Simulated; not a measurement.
# CsHg, r2SCAN: a self-consistent calculation at fixed positions

Program: an electronic-structure code (development build), plane waves with its own PAW datasets. The cell is a known structure type with other elements put in, then strained and with its atoms displaced. It was generated, and needn't be a real material.

## Input

Lengths are in Å, energies in eV and positions fractional. Keys for the starting density, mixing and convergence are left out.

```yaml
crystal:
  lattice:
    - [4.567686, 0.175517, -0.115878]
    - [0.175517, 4.333467, -0.055338]
    - [-0.115878, -0.055338, 4.532146]
  atoms:
    - { symbol: Cs, position: [0.500925, 0.545149, 0.53381] }
    - { symbol: Hg, position: [0.068306, 0.968883, 0.002023] }
kpoints:
  mp_grid: { grid: [4, 4, 4], shift: [0.5, 0.5, 0.0] }
magnetization:
  spin_polarized: false
scf:
  occupations: { method: fermi_dirac }
  lower_state_search: "off"
hamiltonian:
  pseudopotentials: { kind: paw }
  xc: r2scan
basis:
  ecutwfc: 500
```

## Result

- Free energy: -19514.0078 eV per cell, -9757.0039 eV per atom (its zero depends on the PAW datasets)
- Energy extrapolated to zero smearing: -19513.9704 eV per cell
- Valence electrons: 29
- k-points at the start of the run: 32
- Spin: not polarised

Electrons near each atom are the smooth valence density's integral over a sphere (radii in Å: Cs 1.40, Hg 1.40). The spheres may overlap, only waves up to 11 Å⁻¹ are summed, and the values aren't ionic charges.

| Atom | Electrons |
|---|---|
| Cs 1 | 6.69 |
| Hg 2 | 18.55 |

Long-wave Fourier components of the smooth valence density, as its integral over the cell times exp(-iG·r), in electrons:

| h k l | d, Å | Re | Im |
|---|---|---|---|
| 1 0 0 | 4.553 | 9.36 | -6.68 |
| 0 0 1 | 4.527 | 11.0 | 0.91 |
| 0 1 0 | 4.323 | 10.6 | 4.48 |
| 1 0 -1 | 3.292 | 15.8 | -4.74 |
| 1 1 0 | 3.264 | 16.3 | -4.08 |
| 0 1 -1 | 3.161 | 16.1 | 2.48 |
| 1 0 1 | 3.134 | 14.9 | -6.25 |
| 0 1 1 | 3.092 | 15.4 | 0.85 |
| 1 -1 0 | 3.019 | 13.1 | -6.57 |
| 1 1 -1 | 2.716 | 8.74 | -2.32 |
| 1 1 1 | 2.585 | 8.71 | -1.64 |
| 1 -1 -1 | 2.532 | 6.96 | -7.05 |
| 1 -1 1 | 2.492 | 6.53 | -6.35 |
| 2 0 0 | 2.276 | 7.40 | -7.12 |

This state isn't known to be the ground state.
